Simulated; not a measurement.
# Sm4, PBE: a self-consistent calculation at fixed positions

Program: an electronic-structure code (development build), plane waves with its own PAW datasets. The cell is a known structure type with other elements put in, then strained and with its atoms displaced. It was generated, and needn't be a real material.

## Input

Lengths are in Å, energies in eV and positions fractional. Keys for the starting density, mixing and convergence are left out.

```yaml
crystal:
  lattice:
    - [1.838542, 3.180248, 0.000901]
    - [-1.838857, 3.18043, 0.001143]
    - [-0.000781, 0.003807, 11.853383]
  atoms:
    - { symbol: Sm, position: [0.949262, 0.919619, 0.989665] }
    - { symbol: Sm, position: [0.007947, 0.089683, 0.509534] }
    - { symbol: Sm, position: [0.36185, 0.222202, 0.746996] }
    - { symbol: Sm, position: [0.770225, 0.754604, 0.24392] }
kpoints:
  mp_grid: { grid: [6, 6, 2], shift: [0.5, 0.5, 0.5] }
magnetization:
  spin_polarized: false
scf:
  occupations: { method: fermi_dirac }
  lower_state_search: "off"
hamiltonian:
  pseudopotentials: { kind: paw }
  xc: pbe
basis:
  ecutwfc: 420
```

## Result

- Free energy: -32959.8288 eV per cell, -8239.9572 eV per atom (its zero depends on the PAW datasets)
- Energy extrapolated to zero smearing: -32958.3395 eV per cell
- Valence electrons: 64
- k-points at the start of the run: 36
- Spin: not polarised

Electrons near each atom are the smooth valence density's integral over a sphere (radii in Å: Sm 1.40). The spheres may overlap, only waves up to 11 Å⁻¹ are summed, and the values aren't ionic charges.

| Atom | Electrons |
|---|---|
| Sm 1 | 13.73 |
| Sm 2 | 13.72 |
| Sm 3 | 13.74 |
| Sm 4 | 13.70 |

Long-wave Fourier components of the smooth valence density, as its integral over the cell times exp(-iG·r), in electrons:

| h k l | d, Å | Re | Im |
|---|---|---|---|
| 0 0 1 | 11.853 | 0.29 | 1.92 |
| 0 0 2 | 5.927 | -0.16 | -1.41 |
| 0 0 3 | 3.951 | -0.67 | 3.97 |
| 0 1 0 | 3.184 | 17.5 | -0.33 |
| 1 0 0 | 3.183 | 13.0 | 4.48 |
| 1 1 0 | 3.180 | -3.23 | 7.44 |
| 0 1 1 | 3.075 | 17.8 | 11.7 |
| 1 0 1 | 3.075 | 15.1 | -2.05 |
| 0 1 -1 | 3.074 | -17.3 | 7.25 |
| 1 0 -1 | 3.074 | -15.6 | 9.42 |
| 1 1 1 | 3.072 | -4.57 | 13.4 |
| 1 1 -1 | 3.071 | 1.76 | 9.60 |
| 0 0 4 | 2.963 | 33.3 | 2.09 |
| 0 1 2 | 2.805 | 11.5 | -0.51 |

This state isn't known to be the ground state.
